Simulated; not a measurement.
# BaWOs2O5, a composed functional: a self-consistent calculation at fixed positions

Program: an electronic-structure code (development build), plane waves with its own PAW datasets. The cell is a known structure type with other elements put in, at an estimated volume. It was generated, and needn't be a real material.

## Input

Lengths are in Å, energies in eV and positions fractional. Keys for the starting density, mixing and convergence are left out.

```yaml
crystal:
  lattice:
    - [3.821334, 0.0, 0.0]
    - [0.0, 3.821334, 0.0]
    - [0.0, 0.0, 7.365714]
  atoms:
    - { symbol: Ba, position: [0.0, 0.0, 0.0] }
    - { symbol: W, position: [0.0, 0.0, 0.5] }
    - { symbol: Os, position: [0.5, 0.5, 0.2593] }
    - { symbol: Os, position: [0.5, 0.5, 0.7407] }
    - { symbol: O, position: [0.5, 0.5, 0.0] }
    - { symbol: O, position: [0.0, 0.5, 0.3122] }
    - { symbol: O, position: [0.5, 0.0, 0.3122] }
    - { symbol: O, position: [0.0, 0.5, 0.6878] }
    - { symbol: O, position: [0.5, 0.0, 0.6878] }
kpoints:
  mp_grid: { grid: [5, 5, 3], shift: [0.5, 0.5, 0.5] }
magnetization:
  spin_polarized: false
scf:
  occupations: { method: fermi_dirac }
  lower_state_search: "off"
hamiltonian:
  pseudopotentials: { kind: paw }
  xc:
    exchange: { pbe: { weight: 1.0, kappa: 0.628, mu: 0.1141 } }
    correlation: { pbe: { weight: 1.0, beta: 0.0766 } }
basis:
  ecutwfc: 420
```

## Result

- Free energy: -41264.4217 eV per cell, -4584.9357 eV per atom (its zero depends on the PAW datasets)
- Energy extrapolated to zero smearing: -41264.3133 eV per cell
- Valence electrons: 86
- k-points at the start of the run: 12
- Spin: not polarised

Electrons near each atom are the smooth valence density's integral over a sphere (radii in Å: Ba 1.40, W 1.40, Os 1.40, O 0.95). The spheres may overlap, only waves up to 11 Å⁻¹ are summed, and the values aren't ionic charges.

| Atom | Electrons |
|---|---|
| Ba 1 | 7.49 |
| W 2 | 12.09 |
| Os 3 | 15.77 |
| Os 4 | 15.77 |
| O 5 | 5.82 |
| O 6 | 5.77 |
| O 7 | 5.77 |
| O 8 | 5.77 |
| O 9 | 5.77 |

Long-wave Fourier components of the smooth valence density, as its integral over the cell times exp(-iG·r), in electrons:

| h k l | d, Å | Re | Im |
|---|---|---|---|
| 0 0 1 | 7.366 | -8.87 | 0.00 |
| 0 1 0 | 3.821 | -13.0 | 0.00 |
| 1 0 0 | 3.821 | -13.0 | 0.00 |
| 0 0 2 | 3.683 | -16.8 | 0.00 |
| 0 1 1 | 3.392 | -7.54 | 0.00 |
| 0 1 -1 | 3.392 | -7.54 | 0.00 |
| 1 0 1 | 3.392 | -7.54 | 0.00 |
| 1 0 -1 | 3.392 | -7.54 | 0.00 |
| 1 1 0 | 2.702 | 13.2 | 0.00 |
| 1 -1 0 | 2.702 | 13.2 | 0.00 |
| 0 1 2 | 2.652 | 20.4 | 0.00 |
| 0 1 -2 | 2.652 | 20.4 | 0.00 |
| 1 0 2 | 2.652 | 20.4 | 0.00 |
| 1 0 -2 | 2.652 | 20.4 | 0.00 |

This state isn't known to be the ground state.
